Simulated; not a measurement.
# Si2O4, a composed functional: a self-consistent calculation at fixed positions

Program: an electronic-structure code (development build), plane waves with its own PAW datasets. The cell matches entry 9007150 of the Crystallography Open Database, at 1.030 times its volume per atom.

## Input

Lengths are in Å, energies in eV and positions fractional. Keys for the starting density, mixing and convergence are left out.

```yaml
crystal:
  lattice:
    - [4.22192848, 0.0, 0.0]
    - [0.0, 4.22192848, 0.0]
    - [0.0, 0.0, 2.69217108]
  atoms:
    - { symbol: Si, position: [0.0, 0.0, 0.0] }
    - { symbol: Si, position: [0.5, 0.5, 0.5] }
    - { symbol: O, position: [0.3063, 0.3063, 0.0] }
    - { symbol: O, position: [0.1937, 0.8063, 0.5] }
    - { symbol: O, position: [0.6937, 0.6937, 0.0] }
    - { symbol: O, position: [0.8063, 0.1937, 0.5] }
kpoints:
  mp_grid: { grid: [4, 4, 7], shift: [0.5, 0.5, 0.5] }
magnetization:
  spin_polarized: false
scf:
  occupations: { method: fermi_dirac }
  lower_state_search: "off"
hamiltonian:
  pseudopotentials: { kind: paw }
  xc: { exchange: r2scan, correlation: pbesol }
basis:
  ecutwfc: 500
```

## Result

- Free energy: -3569.6448 eV per cell, -594.9408 eV per atom (its zero depends on the PAW datasets)
- Energy extrapolated to zero smearing: -3569.6448 eV per cell
- Valence electrons: 32
- k-points at the start of the run: 12
- Spin: not polarised

Electrons near each atom are the smooth valence density's integral over a sphere (radii in Å: Si 1.40, O 0.95). The spheres may overlap, only waves up to 11 Å⁻¹ are summed, and the values aren't ionic charges.

| Atom | Electrons |
|---|---|
| Si 1 | 6.19 |
| Si 2 | 6.19 |
| O 3 | 6.02 |
| O 4 | 6.02 |
| O 5 | 6.02 |
| O 6 | 6.02 |

Long-wave Fourier components of the smooth valence density, as its integral over the cell times exp(-iG·r), in electrons:

| h k l | d, Å | Re | Im |
|---|---|---|---|
| 1 1 0 | 2.985 | 3.81 | 0.00 |
| 1 -1 0 | 2.985 | 3.81 | 0.00 |
| 0 1 1 | 2.270 | -4.56 | 0.00 |
| 0 1 -1 | 2.270 | -4.56 | 0.00 |
| 1 0 1 | 2.270 | -4.56 | 0.00 |
| 1 0 -1 | 2.270 | -4.56 | 0.00 |
| 0 2 0 | 2.111 | -9.72 | 0.00 |
| 2 0 0 | 2.111 | -9.72 | 0.00 |
| 1 1 1 | 1.999 | -11.0 | 0.00 |
| 1 1 -1 | 1.999 | -11.0 | 0.00 |
| 1 -1 1 | 1.999 | 11.0 | 0.00 |
| 1 -1 -1 | 1.999 | 11.0 | 0.00 |
| 1 2 0 | 1.888 | 7.06 | 0.00 |
| 1 -2 0 | 1.888 | -7.06 | 0.00 |

This state isn't known to be the ground state.
